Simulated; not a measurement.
# Cs2TiKCl6, r2SCAN0: a self-consistent calculation at fixed positions

Program: an electronic-structure code (development build), plane waves with its own PAW datasets. The cell is a known structure type with other elements put in, at an estimated volume. It was generated, and needn't be a real material.

## Input

Lengths are in Å, energies in eV and positions fractional. Keys for the starting density, mixing and convergence are left out.

```yaml
crystal:
  lattice:
    - [0.0, 5.149772, 5.149772]
    - [5.149772, 0.0, 5.149772]
    - [5.149772, 5.149772, 0.0]
  atoms:
    - { symbol: Cs, position: [0.25, 0.25, 0.25] }
    - { symbol: Cs, position: [0.75, 0.75, 0.75] }
    - { symbol: Ti, position: [0.0, 0.0, 0.0] }
    - { symbol: K, position: [0.5, 0.5, 0.5] }
    - { symbol: Cl, position: [0.784, 0.216, 0.216] }
    - { symbol: Cl, position: [0.216, 0.784, 0.216] }
    - { symbol: Cl, position: [0.216, 0.784, 0.784] }
    - { symbol: Cl, position: [0.784, 0.216, 0.784] }
    - { symbol: Cl, position: [0.216, 0.216, 0.784] }
    - { symbol: Cl, position: [0.784, 0.784, 0.216] }
kpoints:
  mp_grid: { grid: [2, 2, 2], shift: [0, 0, 0] }
magnetization:
  spin_polarized: false
scf:
  occupations: { method: gaussian, width: 0.0103 }
hamiltonian:
  pseudopotentials: { kind: paw }
  xc: r2scan0
basis:
  ecutwfc: 500
```

## Result

The hybrid ran on the mesh above. Its free energy and density were then corrected to a 3×3×3 mesh, by adding the change that an r2SCAN run showed between the two meshes.

- Free energy: -21937.4944 eV per cell, -2193.7494 eV per atom (its zero depends on the PAW datasets)
- Valence electrons: 81
- k-points at the start of the run: 3
- Spin: not polarised

Electrons near each atom are the smooth valence density's integral over a sphere (radii in Å: Cs 1.40, Ti 1.40, K 1.40, Cl 1.28). The spheres may overlap, only waves up to 11 Å⁻¹ are summed, and the values aren't ionic charges.

| Atom | Electrons |
|---|---|
| Cs 1 | 6.68 |
| Cs 2 | 6.68 |
| Ti 3 | 11.73 |
| K 4 | 7.89 |
| Cl 5 | 6.37 |
| Cl 6 | 6.37 |
| Cl 7 | 6.37 |
| Cl 8 | 6.37 |
| Cl 9 | 6.37 |
| Cl 10 | 6.37 |

Long-wave Fourier components of the smooth valence density, as its integral over the cell times exp(-iG·r), in electrons:

| h k l | d, Å | Re | Im |
|---|---|---|---|
| 0 1 0 | 5.946 | 10.3 | 0.00 |
| 1 0 0 | 5.946 | 10.3 | 0.00 |
| 1 1 1 | 5.946 | 10.3 | 0.00 |
| 0 0 1 | 5.946 | 10.3 | 0.00 |
| 0 1 1 | 5.150 | 17.2 | 0.00 |
| 1 0 1 | 5.150 | 17.2 | 0.00 |
| 1 1 0 | 5.150 | 17.2 | 0.00 |
| 1 2 1 | 3.641 | 15.0 | 0.00 |
| 1 -1 0 | 3.641 | 15.0 | 0.00 |
| 2 1 1 | 3.641 | 15.0 | 0.00 |
| 0 1 -1 | 3.641 | 15.0 | 0.00 |
| 1 0 -1 | 3.641 | 15.0 | 0.00 |
| 1 1 2 | 3.641 | 15.0 | 0.00 |
| 0 2 1 | 3.105 | 0.86 | 0.00 |

This state isn't known to be the ground state.
